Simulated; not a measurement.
# Bi4I4S4, PBE: a self-consistent calculation at fixed positions

Program: an electronic-structure code (development build), plane waves with its own PAW datasets. The cell matches entry 1535800 of the Crystallography Open Database, at 1.036 times its volume per atom.

## Input

Lengths are in Å, energies in eV and positions fractional. Keys for the starting density, mixing and convergence are left out.

```yaml
crystal:
  lattice:
    - [8.560929, 0.0, 0.0]
    - [0.0, 10.271091, 0.0]
    - [0.0, 0.0, 4.189391]
  atoms:
    - { symbol: Bi, position: [0.13, 0.127, 0.25] }
    - { symbol: Bi, position: [0.87, 0.873, 0.75] }
    - { symbol: Bi, position: [0.63, 0.373, 0.25] }
    - { symbol: Bi, position: [0.37, 0.627, 0.75] }
    - { symbol: I, position: [0.48, 0.82, 0.25] }
    - { symbol: I, position: [0.52, 0.18, 0.75] }
    - { symbol: I, position: [0.98, 0.68, 0.25] }
    - { symbol: I, position: [0.02, 0.32, 0.75] }
    - { symbol: S, position: [0.825, 0.04, 0.25] }
    - { symbol: S, position: [0.175, 0.96, 0.75] }
    - { symbol: S, position: [0.325, 0.46, 0.25] }
    - { symbol: S, position: [0.675, 0.54, 0.75] }
kpoints:
  mp_grid: { grid: [2, 2, 4], shift: [0.0, 0.0, 0.5] }
magnetization:
  spin_polarized: false
scf:
  occupations: { method: cold, width: 0.1825 }
  lower_state_search: "off"
hamiltonian:
  pseudopotentials: { kind: paw }
  xc: pbe
basis:
  ecutwfc: 420
```

## Result

- Free energy: -83249.9530 eV per cell, -6937.4961 eV per atom (its zero depends on the PAW datasets)
- Energy extrapolated to zero smearing: -83249.9530 eV per cell
- Valence electrons: 152
- k-points at the start of the run: 8
- Spin: not polarised

Electrons near each atom are the smooth valence density's integral over a sphere (radii in Å: Bi 1.40, I 1.40, S 1.32). The spheres may overlap, only waves up to 11 Å⁻¹ are summed, and the values aren't ionic charges.

| Atom | Electrons |
|---|---|
| Bi 1 | 12.65 |
| Bi 2 | 12.65 |
| Bi 3 | 12.65 |
| Bi 4 | 12.65 |
| I 5 | 15.11 |
| I 6 | 15.11 |
| I 7 | 15.11 |
| I 8 | 15.11 |
| S 9 | 5.23 |
| S 10 | 5.23 |
| S 11 | 5.23 |
| S 12 | 5.23 |

Long-wave Fourier components of the smooth valence density, as its integral over the cell times exp(-iG·r), in electrons:

| h k l | d, Å | Re | Im |
|---|---|---|---|
| 1 1 0 | 6.576 | 7.86 | 0.00 |
| 1 -1 0 | 6.576 | 7.86 | 0.00 |
| 0 2 0 | 5.136 | -20.7 | 0.00 |
| 1 2 0 | 4.404 | -18.7 | 0.00 |
| 1 -2 0 | 4.404 | 18.7 | 0.00 |
| 2 0 0 | 4.280 | 37.8 | 0.00 |
| 2 1 0 | 3.951 | -36.4 | 0.00 |
| 2 -1 0 | 3.951 | 36.4 | 0.00 |
| 0 1 1 | 3.879 | 12.6 | 0.00 |
| 0 1 -1 | 3.879 | -12.6 | 0.00 |
| 1 1 1 | 3.533 | -9.44 | 0.00 |
| 1 1 -1 | 3.533 | 9.44 | 0.00 |
| 1 -1 1 | 3.533 | -9.44 | 0.00 |
| 1 -1 -1 | 3.533 | 9.44 | 0.00 |

This state isn't known to be the ground state.
